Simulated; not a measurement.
# Pt3V9, PBE: a self-consistent calculation at fixed positions

Program: an electronic-structure code (development build), plane waves with its own PAW datasets. The cell is a slab in vacuum. It was generated, and needn't be a real material.

## Input

Lengths are in Å, energies in eV and positions fractional. Keys for the starting density, mixing and convergence are left out.

```yaml
crystal:
  lattice:
    - [5.626782, 0.0, 0.0]
    - [-0.310822, -3.875137, 0.0]
    - [0.0, 0.0, 15.381823]
  atoms:
    - { symbol: Pt, position: [0.650605, 0.067882, 0.130246] }
    - { symbol: Pt, position: [0.191424, 0.022232, 0.306501] }
    - { symbol: Pt, position: [0.730346, 0.033552, 0.484311] }
    - { symbol: V, position: [0.886089, 0.490371, 0.043438] }
    - { symbol: V, position: [0.392221, 0.480877, 0.221603] }
    - { symbol: V, position: [0.9076, 0.464221, 0.395645] }
    - { symbol: V, position: [0.342499, 0.548455, 0.057028] }
    - { symbol: V, position: [0.916151, 0.502923, 0.227684] }
    - { symbol: V, position: [0.437686, 0.523284, 0.417968] }
    - { symbol: V, position: [0.142124, 0.01852, 0.125583] }
    - { symbol: V, position: [0.698504, 0.061951, 0.307127] }
    - { symbol: V, position: [0.162492, 0.967269, 0.515397] }
kpoints:
  mp_grid: { grid: [3, 5, 1], shift: [0.5, 0.5, 0.0] }
magnetization:
  spin_polarized: false
scf:
  occupations: { method: fermi_dirac }
  lower_state_search: "off"
hamiltonian:
  pseudopotentials: { kind: paw }
  xc: pbe
basis:
  ecutwfc: 420
```

## Result

- Free energy: -63774.6644 eV per cell, -5314.5554 eV per atom (its zero depends on the PAW datasets)
- Energy extrapolated to zero smearing: -63774.3139 eV per cell
- Valence electrons: 171
- k-points at the start of the run: 8
- Spin: not polarised

Electrons near each atom are the smooth valence density's integral over a sphere (radii in Å: Pt 1.40, V 1.40). The spheres may overlap, only waves up to 11 Å⁻¹ are summed, and the values aren't ionic charges.

| Atom | Electrons |
|---|---|
| Pt 1 | 17.10 |
| Pt 2 | 17.09 |
| Pt 3 | 17.04 |
| V 4 | 12.06 |
| V 5 | 12.35 |
| V 6 | 12.47 |
| V 7 | 12.16 |
| V 8 | 12.37 |
| V 9 | 11.94 |
| V 10 | 12.32 |
| V 11 | 12.40 |
| V 12 | 11.76 |

Long-wave Fourier components of the smooth valence density, as its integral over the cell times exp(-iG·r), in electrons:

| h k l | d, Å | Re | Im |
|---|---|---|---|
| 0 0 1 | 15.382 | -12.8 | -98.0 |
| 0 0 2 | 7.691 | 10.9 | -8.67 |
| 1 0 0 | 5.609 | 6.25 | 4.27 |
| 1 0 1 | 5.269 | -1.16 | -6.88 |
| 1 0 -1 | 5.269 | -2.64 | -4.21 |
| 0 0 3 | 5.127 | -15.1 | -25.5 |
| 1 0 2 | 4.532 | -2.54 | 8.48 |
| 1 0 -2 | 4.532 | 5.39 | 4.93 |
| 0 1 0 | 3.875 | 8.47 | -12.5 |
| 0 0 4 | 3.845 | 9.88 | -12.8 |
| 1 0 3 | 3.784 | 14.1 | -0.77 |
| 1 0 -3 | 3.784 | -2.50 | -11.0 |
| 0 1 1 | 3.758 | -30.4 | -0.23 |
| 0 1 -1 | 3.758 | -8.39 | 1.57 |

This state isn't known to be the ground state.
